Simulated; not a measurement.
# CaF2, a composed functional: a self-consistent calculation at fixed positions

Program: an electronic-structure code (development build), plane waves with its own PAW datasets. The system is an isolated atom, molecule or cluster in a periodic box.

## Input

Lengths are in Å, energies in eV and positions fractional. Keys for the starting density, mixing and convergence are left out.

```yaml
crystal:
  lattice:
    - [13.616913, 0.0, 0.0]
    - [0.0, 15.499641, 0.0]
    - [0.0, 0.0, 12.736455]
  atoms:
    - { symbol: Ca, position: [0.497874157, 0.498232276, 0.498624804] }
    - { symbol: F, position: [0.581871322, 0.632661045, 0.447033484] }
    - { symbol: F, position: [0.418128678, 0.367338955, 0.552966516] }
kpoints:
  mp_grid: { grid: [1, 1, 1], shift: [0.0, 0.0, 0.0] }
magnetization:
  spin_polarized: false
scf:
  occupations: { method: cold, width: 0.0956 }
  lower_state_search: "off"
hamiltonian:
  pseudopotentials: { kind: paw }
  xc: { exchange: r2scan, correlation: pbesol }
basis:
  ecutwfc: 500
```

## Result

- Free energy: -3448.3663 eV per cell, -1149.4554 eV per atom (its zero depends on the PAW datasets)
- Energy extrapolated to zero smearing: -3448.3663 eV per cell
- Valence electrons: 24
- k-points at the start of the run: 1
- Spin: not polarised

Electrons near each atom are the smooth valence density's integral over a sphere (radii in Å: Ca 1.40, F 0.96). The spheres may overlap, only waves up to 11 Å⁻¹ are summed, and the values aren't ionic charges.

| Atom | Electrons |
|---|---|
| Ca 1 | 8.17 |
| F 2 | 6.66 |
| F 3 | 6.67 |

Long-wave Fourier components of the smooth valence density, as its integral over the cell times exp(-iG·r), in electrons:

| h k l | d, Å | Re | Im |
|---|---|---|---|
| 0 1 0 | 15.500 | -18.7 | -0.09 |
| 1 0 0 | 13.617 | -21.6 | -0.11 |
| 0 0 1 | 12.736 | -22.7 | -0.07 |
| 1 1 0 | 10.230 | 11.5 | 0.19 |
| 1 -1 0 | 10.230 | 22.5 | 0.02 |
| 0 1 1 | 9.840 | 21.3 | 0.16 |
| 0 1 -1 | 9.840 | 14.1 | 0.01 |
| 1 0 1 | 9.302 | 22.8 | 0.18 |
| 1 0 -1 | 9.302 | 18.0 | 0.03 |
| 1 1 1 | 7.976 | -15.8 | -0.26 |
| 1 1 -1 | 7.976 | -6.40 | -0.12 |
| 1 -1 1 | 7.976 | -19.7 | -0.09 |
| 1 -1 -1 | 7.976 | -22.7 | 0.05 |
| 0 2 0 | 7.750 | 6.58 | 0.17 |

This state isn't known to be the ground state.
